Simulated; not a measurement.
# TlBiSrCo2, r2SCAN: a self-consistent calculation at fixed positions

Program: an electronic-structure code (development build), plane waves with its own PAW datasets. The cell is a crystal's, with a point defect. It was generated, and needn't be a real material.

## Input

Lengths are in Å, energies in eV and positions fractional. Keys for the starting density, mixing and convergence are left out.

```yaml
crystal:
  lattice:
    - [-0.012742, 4.038659, -0.014319]
    - [4.011401, -0.012742, -0.082361]
    - [2.125346, 2.034867, -6.137034]
  atoms:
    - { symbol: Tl, position: [0.3437, 0.364886, 0.274948] }
    - { symbol: Bi, position: [0.66729, 0.672271, 0.664162] }
    - { symbol: Sr, position: [0.963928, 0.003758, 0.999726] }
    - { symbol: Co, position: [0.781509, 0.27901, 0.466239] }
    - { symbol: Co, position: [0.275792, 0.781639, 0.518937] }
kpoints:
  mp_grid: { grid: [5, 5, 3], shift: [0.0, 0.0, 0.0] }
magnetization:
  spin_polarized: false
scf:
  occupations: { method: methfessel_paxton, width: 0.1552 }
  lower_state_search: "off"
hamiltonian:
  pseudopotentials: { kind: paw }
  xc: r2scan
basis:
  ecutwfc: 500
```

## Result

- Free energy: -37683.9061 eV per cell, -7536.7812 eV per atom (its zero depends on the PAW datasets)
- Energy extrapolated to zero smearing: -37683.9070 eV per cell
- Valence electrons: 72
- k-points at the start of the run: 38
- Spin: not polarised

Electrons near each atom are the smooth valence density's integral over a sphere (radii in Å: Tl 1.40, Bi 1.40, Sr 1.40, Co 1.39). The spheres may overlap, only waves up to 11 Å⁻¹ are summed, and the values aren't ionic charges.

| Atom | Electrons |
|---|---|
| Tl 1 | 11.86 |
| Bi 2 | 13.65 |
| Sr 3 | 8.05 |
| Co 4 | 17.40 |
| Co 5 | 17.58 |

Long-wave Fourier components of the smooth valence density, as its integral over the cell times exp(-iG·r), in electrons:

| h k l | d, Å | Re | Im |
|---|---|---|---|
| 0 0 1 | 6.085 | -31.3 | -1.49 |
| 0 1 1 | 3.855 | -9.67 | -1.23 |
| 1 0 1 | 3.841 | -1.31 | -1.93 |
| 1 0 0 | 3.825 | -3.46 | 2.62 |
| 0 1 0 | 3.762 | -4.25 | 2.04 |
| 0 0 2 | 3.042 | 18.0 | -2.78 |
| 0 1 2 | 2.912 | 26.1 | 2.50 |
| 1 0 2 | 2.873 | 9.21 | 5.94 |
| 1 -1 0 | 2.854 | -6.56 | 1.95 |
| 1 0 -1 | 2.852 | 13.2 | -0.89 |
| 1 1 1 | 2.836 | -4.95 | 9.16 |
| 0 1 -1 | 2.794 | 20.5 | -4.80 |
| 1 -1 -1 | 2.609 | 21.9 | -0.16 |
| 1 1 2 | 2.605 | 21.6 | -5.35 |

This state isn't known to be the ground state.
